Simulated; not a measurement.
# Fe4N4, PBE: a self-consistent calculation at fixed positions

Program: an electronic-structure code (development build), plane waves with its own PAW datasets. The cell is disordered. It was generated, and needn't be a real material.

## Input

Lengths are in Å, energies in eV and positions fractional. Keys for the starting density, mixing and convergence are left out.

```yaml
crystal:
  lattice:
    - [4.706884, 0.090512, -0.015356]
    - [-0.302353, 4.502574, -0.564104]
    - [-0.367848, 1.349578, 3.873335]
  atoms:
    - { symbol: Fe, position: [0.588421, 0.443258, 0.421208] }
    - { symbol: Fe, position: [0.479003, 0.745892, 0.838087] }
    - { symbol: Fe, position: [0.223848, 0.930647, 0.27108] }
    - { symbol: Fe, position: [0.770481, 0.183075, 0.002386] }
    - { symbol: "N", position: [0.965034, 0.918603, 0.707638] }
    - { symbol: "N", position: [0.902792, 0.642456, 0.074424] }
    - { symbol: "N", position: [0.11092, 0.34189, 0.408174] }
    - { symbol: "N", position: [0.314452, 0.192282, 0.784562] }
kpoints:
  mp_grid: { grid: [4, 4, 5], shift: [0.5, 0.5, 0.0] }
magnetization:
  spin_polarized: false
scf:
  occupations: { method: fermi_dirac }
  lower_state_search: "off"
hamiltonian:
  pseudopotentials: { kind: paw }
  xc: pbe
basis:
  ecutwfc: 420
```

## Result

- Free energy: -19444.3832 eV per cell, -2430.5479 eV per atom (its zero depends on the PAW datasets)
- Energy extrapolated to zero smearing: -19444.1387 eV per cell
- Valence electrons: 84
- k-points at the start of the run: 40
- Spin: not polarised

Electrons near each atom are the smooth valence density's integral over a sphere (radii in Å: Fe 1.40, N 1.02). The spheres may overlap, only waves up to 11 Å⁻¹ are summed, and the values aren't ionic charges.

| Atom | Electrons |
|---|---|
| Fe 1 | 15.63 |
| Fe 2 | 15.65 |
| Fe 3 | 15.68 |
| Fe 4 | 15.61 |
| N 5 | 4.50 |
| N 6 | 4.63 |
| N 7 | 4.51 |
| N 8 | 4.62 |

Long-wave Fourier components of the smooth valence density, as the integral over the cell of the density times exp(-iG·r), in electrons:

| h k l | d, Å | Re | Im |
|---|---|---|---|
| 1 0 0 | 4.688 | -12.2 | 2.32 |
| 0 1 0 | 4.441 | 4.94 | 0.12 |
| 0 0 1 | 4.011 | 6.70 | -4.55 |
| 0 1 1 | 3.348 | 6.21 | 2.45 |
| 1 -1 0 | 3.272 | -1.35 | -6.17 |
| 1 1 0 | 3.178 | 23.8 | -17.9 |
| 1 0 -1 | 3.172 | 8.10 | 17.4 |
| 1 0 1 | 2.937 | -2.00 | 1.60 |
| 1 -1 -1 | 2.844 | 4.33 | 11.3 |
| 0 1 -1 | 2.706 | 16.5 | 1.51 |
| 1 1 1 | 2.619 | -3.06 | -6.09 |
| 1 1 -1 | 2.380 | 2.18 | 8.36 |
| 2 0 0 | 2.344 | -2.89 | -4.04 |
| 1 -1 1 | 2.309 | -32.1 | 16.1 |

This state isn't known to be the ground state. Spin polarisation was switched off, and a magnetic state may lie much lower.
